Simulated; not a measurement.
# Rh2SnMn, a composed functional: a self-consistent calculation at fixed positions

Program: an electronic-structure code (development build), plane waves with its own PAW datasets. The cell is a known structure type with other elements put in, at an estimated volume. It was generated, and needn't be a real material.

## Input

Lengths are in Å, energies in eV and positions fractional. Keys for the starting density, mixing and convergence are left out.

```yaml
crystal:
  lattice:
    - [0.0, 3.118401, 3.118401]
    - [3.118401, 0.0, 3.118401]
    - [3.118401, 3.118401, 0.0]
  atoms:
    - { symbol: Rh, position: [0.5, 0.5, 0.5] }
    - { symbol: Sn, position: [0.75, 0.75, 0.75] }
    - { symbol: Mn, position: [0.25, 0.25, 0.25] }
    - { symbol: Rh, position: [0.0, 0.0, 0.0] }
kpoints:
  mp_grid: { grid: [5, 5, 5], shift: [0.0, 0.0, 0.0] }
magnetization:
  spin_polarized: false
scf:
  occupations: { method: fermi_dirac, width: 0.0283 }
  lower_state_search: "off"
hamiltonian:
  pseudopotentials: { kind: paw }
  xc: { exchange: r2scan, correlation: pbe }
basis:
  ecutwfc: 500
```

## Result

- Free energy: -22770.5204 eV per cell, -5692.6301 eV per atom (its zero depends on the PAW datasets)
- Energy extrapolated to zero smearing: -22770.5125 eV per cell
- Valence electrons: 63
- k-points at the start of the run: 10
- Spin: not polarised

Electrons near each atom are the smooth valence density's integral over a sphere (radii in Å: Rh 1.40, Sn 1.40, Mn 1.40). The spheres may overlap, only waves up to 11 Å⁻¹ are summed, and the values aren't ionic charges.

| Atom | Electrons |
|---|---|
| Rh 1 | 16.38 |
| Sn 2 | 12.49 |
| Mn 3 | 14.44 |
| Rh 4 | 16.38 |

Long-wave Fourier components of the smooth valence density, as its integral over the cell times exp(-iG·r), in electrons:

| h k l | d, Å | Re | Im |
|---|---|---|---|
| 0 0 1 | 3.601 | 0.00 | -2.14 |
| 0 1 0 | 3.601 | 0.00 | -2.14 |
| 1 0 0 | 3.601 | 0.00 | -2.14 |
| 1 1 1 | 3.601 | 0.00 | 2.14 |
| 0 1 1 | 3.118 | 3.11 | 0.00 |
| 1 0 1 | 3.118 | 3.11 | 0.00 |
| 1 1 0 | 3.118 | 3.11 | 0.00 |
| 0 1 -1 | 2.205 | 29.5 | 0.00 |
| 1 0 -1 | 2.205 | 29.5 | 0.00 |
| 1 1 2 | 2.205 | 29.5 | 0.00 |
| 1 2 1 | 2.205 | 29.5 | 0.00 |
| 1 -1 0 | 2.205 | 29.5 | 0.00 |
| 2 1 1 | 2.205 | 29.5 | 0.00 |
| 0 1 2 | 1.881 | 0.00 | 2.23 |

This state isn't known to be the ground state.
